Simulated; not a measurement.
# LaS, r2SCAN: a self-consistent calculation at fixed positions

Program: an electronic-structure code (development build), plane waves with its own PAW datasets. The cell is a known structure type with other elements put in, then strained and with its atoms displaced. It was generated, and needn't be a real material.

## Input

Lengths are in Å, energies in eV and positions fractional. Keys for the starting density, mixing and convergence are left out.

```yaml
crystal:
  lattice:
    - [-0.006184, 2.947703, 2.950374]
    - [2.936713, 0.000633, 2.943557]
    - [2.936839, 2.941012, 0.000507]
  atoms:
    - { symbol: La, position: [0.997243, 0.084521, 0.918059] }
    - { symbol: S, position: [0.546465, 0.525494, 0.54284] }
kpoints:
  mp_grid: { grid: [5, 5, 5], shift: [0.0, 0.5, 0.5] }
magnetization:
  spin_polarized: false
scf:
  occupations: { method: cold, width: 0.2837 }
  lower_state_search: "off"
hamiltonian:
  pseudopotentials: { kind: paw }
  xc: r2scan
basis:
  ecutwfc: 500
```

## Result

- Free energy: -7174.3198 eV per cell, -3587.1599 eV per atom (its zero depends on the PAW datasets)
- Energy extrapolated to zero smearing: -7174.3193 eV per cell
- Valence electrons: 17
- k-points at the start of the run: 63
- Spin: not polarised

Electrons near each atom are the smooth valence density's integral over a sphere (radii in Å: La 1.40, S 1.32). The spheres may overlap, only waves up to 11 Å⁻¹ are summed, and the values aren't ionic charges.

| Atom | Electrons |
|---|---|
| La 1 | 8.36 |
| S 2 | 5.58 |

Long-wave Fourier components of the smooth valence density, as its integral over the cell times exp(-iG·r), in electrons:

| h k l | d, Å | Re | Im |
|---|---|---|---|
| 1 0 0 | 3.406 | 1.75 | 1.04 |
| 1 1 1 | 3.397 | 2.44 | 2.19 |
| 0 0 1 | 3.396 | 1.11 | 3.30 |
| 0 1 0 | 3.396 | 0.97 | -1.96 |
| 1 1 0 | 2.947 | 5.74 | -3.05 |
| 1 0 1 | 2.944 | 5.49 | 0.54 |
| 0 1 1 | 2.940 | 6.26 | -1.15 |
| 2 1 1 | 2.085 | 2.10 | -0.81 |
| 1 0 -1 | 2.083 | 2.44 | -0.80 |
| 1 -1 0 | 2.082 | 2.29 | 0.68 |
| 0 1 -1 | 2.080 | 1.76 | -1.25 |
| 1 2 1 | 2.079 | 2.03 | -1.59 |
| 1 1 2 | 2.078 | 1.90 | -0.03 |
| 2 1 0 | 1.779 | 0.46 | -0.12 |

This state isn't known to be the ground state.
